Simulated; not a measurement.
# CaAu2, a composed functional: a self-consistent calculation at fixed positions

Program: an electronic-structure code (development build), plane waves with its own PAW datasets. The cell is a known structure type with other elements put in, at an estimated volume. It was generated, and needn't be a real material.

## Input

Lengths are in Å, energies in eV and positions fractional. Keys for the starting density, mixing and convergence are left out.

```yaml
crystal:
  lattice:
    - [0.0, 3.054067, 3.054067]
    - [3.054067, 0.0, 3.054067]
    - [3.054067, 3.054067, 0.0]
  atoms:
    - { symbol: Ca, position: [0.0, 0.0, 0.0] }
    - { symbol: Au, position: [0.25, 0.25, 0.25] }
    - { symbol: Au, position: [0.75, 0.75, 0.75] }
kpoints:
  mp_grid: { grid: [5, 5, 5], shift: [0.0, 0.0, 0.0] }
magnetization:
  spin_polarized: false
scf:
  occupations: { method: methfessel_paxton, width: 0.0702 }
  lower_state_search: "off"
hamiltonian:
  pseudopotentials: { kind: paw }
  xc: { exchange: r2scan, correlation: pbe }
basis:
  ecutwfc: 500
```

## Result

- Free energy: -28144.7303 eV per cell, -9381.5768 eV per atom (its zero depends on the PAW datasets)
- Energy extrapolated to zero smearing: -28144.7302 eV per cell
- Valence electrons: 48
- k-points at the start of the run: 10
- Spin: not polarised

Electrons near each atom are the smooth valence density's integral over a sphere (radii in Å: Ca 1.40, Au 1.40). The spheres may overlap, only waves up to 11 Å⁻¹ are summed, and the values aren't ionic charges.

| Atom | Electrons |
|---|---|
| Ca 1 | 9.11 |
| Au 2 | 18.05 |
| Au 3 | 18.05 |

Long-wave Fourier components of the smooth valence density, as its integral over the cell times exp(-iG·r), in electrons:

| h k l | d, Å | Re | Im |
|---|---|---|---|
| 0 0 1 | 3.526 | 6.38 | 0.00 |
| 0 1 0 | 3.526 | 6.38 | 0.00 |
| 1 0 0 | 3.526 | 6.38 | 0.00 |
| 1 1 1 | 3.526 | 6.38 | 0.00 |
| 0 1 1 | 3.054 | -18.1 | 0.00 |
| 1 0 1 | 3.054 | -18.1 | 0.00 |
| 1 1 0 | 3.054 | -18.1 | 0.00 |
| 1 2 1 | 2.160 | 20.0 | 0.00 |
| 2 1 1 | 2.160 | 20.0 | 0.00 |
| 0 1 -1 | 2.160 | 20.0 | 0.00 |
| 1 0 -1 | 2.160 | 20.0 | 0.00 |
| 1 1 2 | 2.160 | 20.0 | 0.00 |
| 1 -1 0 | 2.160 | 20.0 | 0.00 |
| 0 1 2 | 1.842 | 3.08 | 0.00 |

This state isn't known to be the ground state.
